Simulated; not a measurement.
# Sr2TiO4, r2SCAN: a self-consistent calculation at fixed positions

Program: an electronic-structure code (development build), plane waves with its own PAW datasets. The cell matches entry 1517788 of the Crystallography Open Database, at 1.035 times its volume per atom.

## Input

Lengths are in Å, energies in eV and positions fractional. Keys for the starting density, mixing and convergence are left out.

```yaml
crystal:
  lattice:
    - [-1.96416281, 1.96416281, 6.37189788]
    - [1.96416281, -1.96416281, 6.37189788]
    - [1.96416281, 1.96416281, -6.37189788]
  atoms:
    - { symbol: Sr, position: [0.355, 0.355, 0.0] }
    - { symbol: Sr, position: [0.645, 0.645, 0.0] }
    - { symbol: Ti, position: [0.0, 0.0, 0.0] }
    - { symbol: O, position: [0.5, 0.0, 0.5] }
    - { symbol: O, position: [0.0, 0.5, 0.5] }
    - { symbol: O, position: [0.152, 0.152, 0.0] }
    - { symbol: O, position: [0.848, 0.848, 0.0] }
kpoints:
  mp_grid: { grid: [5, 5, 6], shift: [0.5, 0.5, 0.5] }
magnetization:
  spin_polarized: true
scf:
  occupations: { method: fermi_dirac }
hamiltonian:
  pseudopotentials: { kind: paw }
  xc: r2scan
basis:
  ecutwfc: 500
```

## Result

- Free energy: -11901.8750 eV per cell, -1700.2679 eV per atom (its zero depends on the PAW datasets)
- Energy extrapolated to zero smearing: -11901.8750 eV per cell
- Valence electrons: 56
- k-points at the start of the run: 45
- Spin: collinear, with every site's spin moment under 0.01 μB

Electrons near each atom are the smooth valence density's integral over a sphere (radii in Å: Sr 1.40, Ti 1.40, O 0.95). The spheres may overlap, only waves up to 11 Å⁻¹ are summed, and the values aren't ionic charges.

| Atom | Electrons |
|---|---|
| Sr 1 | 8.05 |
| Sr 2 | 8.05 |
| Ti 3 | 12.04 |
| O 4 | 5.79 |
| O 5 | 5.79 |
| O 6 | 5.69 |
| O 7 | 5.69 |

Long-wave Fourier components of the smooth valence density, as its integral over the cell times exp(-iG·r), in electrons:

| h k l | d, Å | Re | Im |
|---|---|---|---|
| 1 1 -1 | 6.372 | 14.0 | 0.00 |
| 1 0 -1 | 3.754 | 7.08 | 0.00 |
| 0 1 0 | 3.754 | 7.08 | 0.00 |
| 0 1 -1 | 3.754 | 7.08 | 0.00 |
| 1 0 0 | 3.754 | 7.08 | 0.00 |
| 2 2 -2 | 3.186 | 0.69 | 0.00 |
| 2 1 -2 | 2.884 | 6.43 | 0.00 |
| 1 2 -2 | 2.884 | 6.43 | 0.00 |
| 1 2 -1 | 2.884 | 6.43 | 0.00 |
| 2 1 -1 | 2.884 | 6.43 | 0.00 |
| 0 0 1 | 2.778 | 15.2 | 0.00 |
| 1 -1 0 | 2.778 | 15.2 | 0.00 |
| 1 1 -2 | 2.546 | -6.49 | 0.00 |
| 2 0 -1 | 2.546 | -6.49 | 0.00 |

This state isn't known to be the ground state.
